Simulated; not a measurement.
# KCd4P3, CAM-B3LYP: a self-consistent calculation at fixed positions

Program: an electronic-structure code (development build), plane waves with its own PAW datasets. The cell matches entry 4326069 of the Crystallography Open Database, at 0.977 times its volume per atom.

## Input

Lengths are in Å, energies in eV and positions fractional. Keys for the starting density, mixing and convergence are left out.

```yaml
crystal:
  lattice:
    - [4.320028, 0.0, 0.0]
    - [-2.160014, 3.741259, 0.0]
    - [-2.160014, 1.247086, 11.703262]
  atoms:
    - { symbol: K, position: [0.5, 0.5, 0.5] }
    - { symbol: Cd, position: [0.09027, 0.90973, 0.27081] }
    - { symbol: Cd, position: [0.90973, 0.09027, 0.72919] }
    - { symbol: Cd, position: [0.30177, 0.69823, 0.90531] }
    - { symbol: Cd, position: [0.69823, 0.30177, 0.09469] }
    - { symbol: P, position: [0.22904, 0.77096, 0.68712] }
    - { symbol: P, position: [0.77096, 0.22904, 0.31288] }
    - { symbol: P, position: [0.0, 0.0, 0.0] }
kpoints:
  mp_grid: { grid: [3, 3, 1], shift: [0, 0, 0] }
magnetization:
  spin_polarized: false
scf:
  occupations: { method: cold, width: 0.0105 }
hamiltonian:
  pseudopotentials: { kind: paw }
  xc: cam_b3lyp
basis:
  ecutwfc: 420
```

## Result

The hybrid ran on the mesh above. Its free energy and density were then corrected to a 5×5×2 mesh, by adding the change that a BLYP run showed between the two meshes.

- Free energy: -36922.7255 eV per cell, -4615.3407 eV per atom (its zero depends on the PAW datasets)
- Valence electrons: 104
- k-points at the start of the run: 4
- Spin: not polarised

Electrons near each atom are the smooth valence density's integral over a sphere (radii in Å: K 1.40, Cd 1.40, P 1.39). The spheres may overlap, only waves up to 11 Å⁻¹ are summed, and the values aren't ionic charges.

| Atom | Electrons |
|---|---|
| K 1 | 7.84 |
| Cd 2 | 18.83 |
| Cd 3 | 18.83 |
| Cd 4 | 18.73 |
| Cd 5 | 18.73 |
| P 6 | 4.62 |
| P 7 | 4.62 |
| P 8 | 4.53 |

Long-wave Fourier components of the smooth valence density, as its integral over the cell times exp(-iG·r), in electrons:

| h k l | d, Å | Re | Im |
|---|---|---|---|
| 0 0 1 | 11.703 | 19.5 | 0.00 |
| 0 0 2 | 5.852 | -15.4 | 0.00 |
| 0 0 3 | 3.901 | 7.43 | 0.00 |
| 0 1 0 | 3.720 | 13.4 | 0.00 |
| 1 0 0 | 3.720 | 13.4 | 0.00 |
| 1 -1 -1 | 3.720 | 13.4 | 0.00 |
| 0 1 1 | 3.659 | -7.82 | 0.00 |
| 1 -1 0 | 3.659 | -7.82 | 0.00 |
| 1 0 -1 | 3.659 | -7.82 | 0.00 |
| 0 1 -1 | 3.442 | 1.25 | 0.00 |
| 1 0 1 | 3.442 | 1.25 | 0.00 |
| 1 -1 -2 | 3.442 | 1.25 | 0.00 |
| 1 -1 1 | 3.302 | -56.2 | 0.00 |
| 0 1 2 | 3.302 | -56.2 | 0.00 |

This state isn't known to be the ground state.
